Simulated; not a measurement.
# Ti2P2, PBE +U: a self-consistent calculation at fixed positions

Program: an electronic-structure code (development build), plane waves with its own PAW datasets. The cell is a known structure type with other elements put in, at an estimated volume. It was generated, and needn't be a real material.

## Input

Lengths are in Å, energies in eV and positions fractional. Keys for the starting density, mixing and convergence are left out.

```yaml
crystal:
  lattice:
    - [5.18773472, 2.59386736, 2.59386736]
    - [2.59386736, 5.18773472, 2.59386736]
    - [2.59386736, 2.59386736, 5.18773472]
  symmetry: { detect: false, time_reversal: true }
  atoms:
    - { symbol: Ti, position: [0.0, 0.0, 0.0], spin: 1.0 }
    - { symbol: Ti, position: [0.5, 0.5, 0.5], spin: 1.0 }
    - { symbol: P, position: [0.25, 0.25, 0.25] }
    - { symbol: P, position: [0.75, 0.75, 0.75] }
kpoints:
  mp_grid: { grid: [6, 6, 6], shift: [0.0, 0.0, 0.0] }
magnetization:
  spin_polarized: true
scf:
  occupations: { method: fermi_dirac, width: 0.0229 }
hamiltonian:
  pseudopotentials: { kind: paw }
  xc: pbe
  hubbard:
    projectors: all-electron-ortho-atomic
    sites: [{ species: Ti, l: d, u_eff: 4.15 }]
basis:
  ecutwfc: 420
```

## Result

- Free energy: -6507.7595 eV per cell, -1626.9399 eV per atom (its zero depends on the PAW datasets)
- Energy extrapolated to zero smearing: -6507.7594 eV per cell
- Valence electrons: 34
- k-points at the start of the run: 112
- Spin: collinear
- Total spin moment of the cell: about 0.0 μB

Electrons near each atom are the smooth valence density's integral over a sphere (radii in Å: Ti 1.40, P 1.39). The spheres may overlap, only waves up to 11 Å⁻¹ are summed, and the values aren't ionic charges. The spin moments are the program's own, from other spheres that don't overlap.

| Atom | Electrons | Spin moment, μB |
|---|---|---|
| Ti 1 | 10.77 | -0.89 |
| Ti 2 | 10.77 | 0.93 |
| P 3 | 4.76 | 0.00 |
| P 4 | 4.76 | 0.00 |

Long-wave Fourier components of the smooth valence density, as the integral over the cell of the density times exp(-iG·r), in electrons:

| h k l | d, Å | Re | Im |
|---|---|---|---|
| 0 0 1 | 3.128 | 0.06 | 0.00 |
| 0 1 0 | 3.128 | 0.05 | 0.00 |
| 1 0 0 | 3.128 | 0.06 | 0.00 |
| 0 1 1 | 2.995 | 10.7 | 0.00 |
| 1 0 1 | 2.995 | 10.8 | 0.00 |
| 1 1 0 | 2.995 | 10.7 | 0.00 |
| 2 2 2 | 2.995 | 10.7 | 0.00 |
| 1 2 1 | 2.594 | 15.2 | 0.00 |
| 2 1 1 | 2.594 | 15.3 | 0.00 |
| 1 1 2 | 2.594 | 15.3 | 0.00 |
| 1 2 2 | 2.380 | -0.02 | 0.00 |
| 2 1 2 | 2.380 | -0.18 | 0.00 |
| 2 2 1 | 2.380 | -0.02 | 0.00 |
| 3 2 2 | 1.997 | -0.16 | 0.00 |

This state isn't known to be the ground state.
